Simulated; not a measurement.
# K2Cu2Tb2S6, a composed functional: a self-consistent calculation at fixed positions

Program: an electronic-structure code (development build), plane waves with its own PAW datasets. The cell is a known structure type with other elements put in, then strained and with its atoms displaced. It was generated, and needn't be a real material.

## Input

Lengths are in Å, energies in eV and positions fractional. Keys for the starting density, mixing and convergence are left out.

```yaml
crystal:
  lattice:
    - [4.068411, -0.000776, 5.3e-05]
    - [2.035563, -7.113596, 0.004709]
    - [-0.000138, 0.006914, -10.504027]
  atoms:
    - { symbol: K, position: [0.700099, 0.528014, 0.759202] }
    - { symbol: K, position: [0.260202, 0.480366, 0.249005] }
    - { symbol: Cu, position: [0.517539, 0.052587, 0.752481] }
    - { symbol: Cu, position: [0.574815, 0.92621, 0.242296] }
    - { symbol: Tb, position: [0.070826, 0.969998, 0.99744] }
    - { symbol: Tb, position: [0.019435, 0.998603, 0.50932] }
    - { symbol: S, position: [0.024278, 0.896987, 0.738199] }
    - { symbol: S, position: [0.927152, 0.146301, 0.252203] }
    - { symbol: S, position: [0.349027, 0.247153, 0.932544] }
    - { symbol: S, position: [0.610928, 0.706354, 0.425518] }
    - { symbol: S, position: [0.670083, 0.787511, 0.046085] }
    - { symbol: S, position: [0.359322, 0.267534, 0.565595] }
kpoints:
  mp_grid: { grid: [5, 3, 2], shift: [0.0, 0.5, 0.5] }
magnetization:
  spin_polarized: false
scf:
  occupations: { method: fermi_dirac, width: 0.1085 }
  lower_state_search: "off"
hamiltonian:
  pseudopotentials: { kind: paw }
  xc:
    exchange: { pbe: { weight: 1.0, kappa: 1.242, mu: 0.2479 } }
    correlation: { pbe: { weight: 1.0, beta: 0.0552 } }
basis:
  ecutwfc: 420
```

## Result

- Free energy: -41851.2501 eV per cell, -3487.6042 eV per atom (its zero depends on the PAW datasets)
- Energy extrapolated to zero smearing: -41850.3986 eV per cell
- Valence electrons: 130
- k-points at the start of the run: 15
- Spin: not polarised

Electrons near each atom are the smooth valence density's integral over a sphere (radii in Å: K 1.40, Cu 1.40, Tb 1.40, S 1.32). The spheres may overlap, only waves up to 11 Å⁻¹ are summed, and the values aren't ionic charges.

| Atom | Electrons |
|---|---|
| K 1 | 7.82 |
| K 2 | 7.84 |
| Cu 3 | 18.73 |
| Cu 4 | 18.39 |
| Tb 5 | 17.00 |
| Tb 6 | 16.80 |
| S 7 | 5.60 |
| S 8 | 5.26 |
| S 9 | 5.26 |
| S 10 | 5.20 |
| S 11 | 5.53 |
| S 12 | 5.23 |

Long-wave Fourier components of the smooth valence density, as its integral over the cell times exp(-iG·r), in electrons:

| h k l | d, Å | Re | Im |
|---|---|---|---|
| 0 0 1 | 10.504 | 1.55 | 1.72 |
| 0 1 0 | 7.113 | 57.9 | 4.53 |
| 0 1 -1 | 5.893 | -9.00 | 0.16 |
| 0 1 1 | 5.886 | 14.8 | 6.60 |
| 0 0 2 | 5.252 | -13.5 | -0.97 |
| 0 1 -2 | 4.228 | 4.86 | 5.78 |
| 0 1 2 | 4.223 | 5.23 | -2.75 |
| 1 1 0 | 3.912 | -7.39 | 2.44 |
| 1 0 0 | 3.911 | -8.67 | 2.01 |
| 1 1 -1 | 3.667 | -2.40 | -3.68 |
| 1 0 1 | 3.666 | -1.20 | -4.34 |
| 1 1 1 | 3.666 | -5.49 | 2.34 |
| 1 0 -1 | 3.665 | -1.89 | -0.77 |
| 0 2 0 | 3.557 | 45.0 | 7.79 |

This state isn't known to be the ground state.
